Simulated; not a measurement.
# Cu2Ir4S8, a composed functional: a self-consistent calculation at fixed positions

Program: an electronic-structure code (development build), plane waves with its own PAW datasets. The cell is a slab in vacuum. It was generated, and needn't be a real material.

## Input

Lengths are in Å, energies in eV and positions fractional. Keys for the starting density, mixing and convergence are left out.

```yaml
crystal:
  lattice:
    - [6.703835, 0.0, 0.0]
    - [3.43577, -6.099885, 0.0]
    - [0.0, 0.0, 13.209943]
  atoms:
    - { symbol: Cu, position: [0.022186, 0.027135, 0.033553], spin: 1.0 }
    - { symbol: Cu, position: [0.376556, 0.321035, 0.113299], spin: 1.0 }
    - { symbol: Ir, position: [0.852513, 0.860912, 0.289793], spin: 1.0 }
    - { symbol: Ir, position: [0.833564, 0.361479, 0.286679], spin: 1.0 }
    - { symbol: Ir, position: [0.627372, 0.722501, 0.082564], spin: 1.0 }
    - { symbol: Ir, position: [0.376575, 0.840468, 0.291964], spin: 1.0 }
    - { symbol: S, position: [0.49921, 0.541305, 0.197223] }
    - { symbol: S, position: [0.154082, 0.714344, 0.395937] }
    - { symbol: S, position: [0.671196, 0.650956, 0.384038] }
    - { symbol: S, position: [0.730542, 0.156715, 0.388745] }
    - { symbol: S, position: [0.523694, 0.003098, 0.182785] }
    - { symbol: S, position: [0.121874, 0.243672, 0.399304] }
    - { symbol: S, position: [0.05819, 0.515511, 0.20674] }
    - { symbol: S, position: [0.984232, 0.008093, 0.196611] }
kpoints:
  mp_grid: { grid: [3, 3, 1], shift: [0.5, 0.0, 0.0] }
magnetization:
  spin_polarized: true
scf:
  occupations: { method: fermi_dirac }
hamiltonian:
  pseudopotentials: { kind: paw }
  xc: { exchange: { pbe: 0.37, rpbe: 0.63 }, correlation: vwn5 }
basis:
  ecutwfc: 420
```

## Result

- Free energy: -68822.7502 eV per cell, -4915.9107 eV per atom (its zero depends on the PAW datasets)
- Energy extrapolated to zero smearing: -68822.5587 eV per cell
- Valence electrons: 154
- k-points at the start of the run: 5
- Spin: collinear, with every site's spin moment under 0.01 μB

Electrons near each atom are the smooth valence density's integral over a sphere (radii in Å: Cu 1.40, Ir 1.40, S 1.32). The spheres may overlap, only waves up to 11 Å⁻¹ are summed, and the values aren't ionic charges.

| Atom | Electrons |
|---|---|
| Cu 1 | 18.18 |
| Cu 2 | 18.61 |
| Ir 3 | 16.63 |
| Ir 4 | 16.49 |
| Ir 5 | 15.89 |
| Ir 6 | 16.30 |
| S 7 | 5.75 |
| S 8 | 5.32 |
| S 9 | 5.79 |
| S 10 | 5.45 |
| S 11 | 5.85 |
| S 12 | 5.24 |
| S 13 | 5.42 |
| S 14 | 5.91 |

Long-wave Fourier components of the smooth valence density, as its integral over the cell times exp(-iG·r), in electrons:

| h k l | d, Å | Re | Im |
|---|---|---|---|
| 0 0 1 | 13.210 | 24.2 | -108 |
| 0 0 2 | 6.605 | -24.4 | -9.55 |
| 0 1 0 | 6.100 | 14.2 | 9.30 |
| 1 1 0 | 5.909 | 9.03 | -13.7 |
| 1 0 0 | 5.841 | 3.39 | 10.8 |
| 0 1 1 | 5.538 | 17.2 | -8.99 |
| 0 1 -1 | 5.538 | -0.83 | -0.88 |
| 1 1 1 | 5.394 | -5.85 | 0.41 |
| 1 1 -1 | 5.394 | 10.4 | 3.38 |
| 1 0 1 | 5.342 | 5.04 | -4.38 |
| 1 0 -1 | 5.342 | -16.5 | -8.76 |
| 0 1 2 | 4.481 | -2.35 | -4.67 |
| 0 1 -2 | 4.481 | 17.4 | -13.0 |
| 1 1 2 | 4.404 | 17.8 | 10.2 |

This state isn't known to be the ground state.
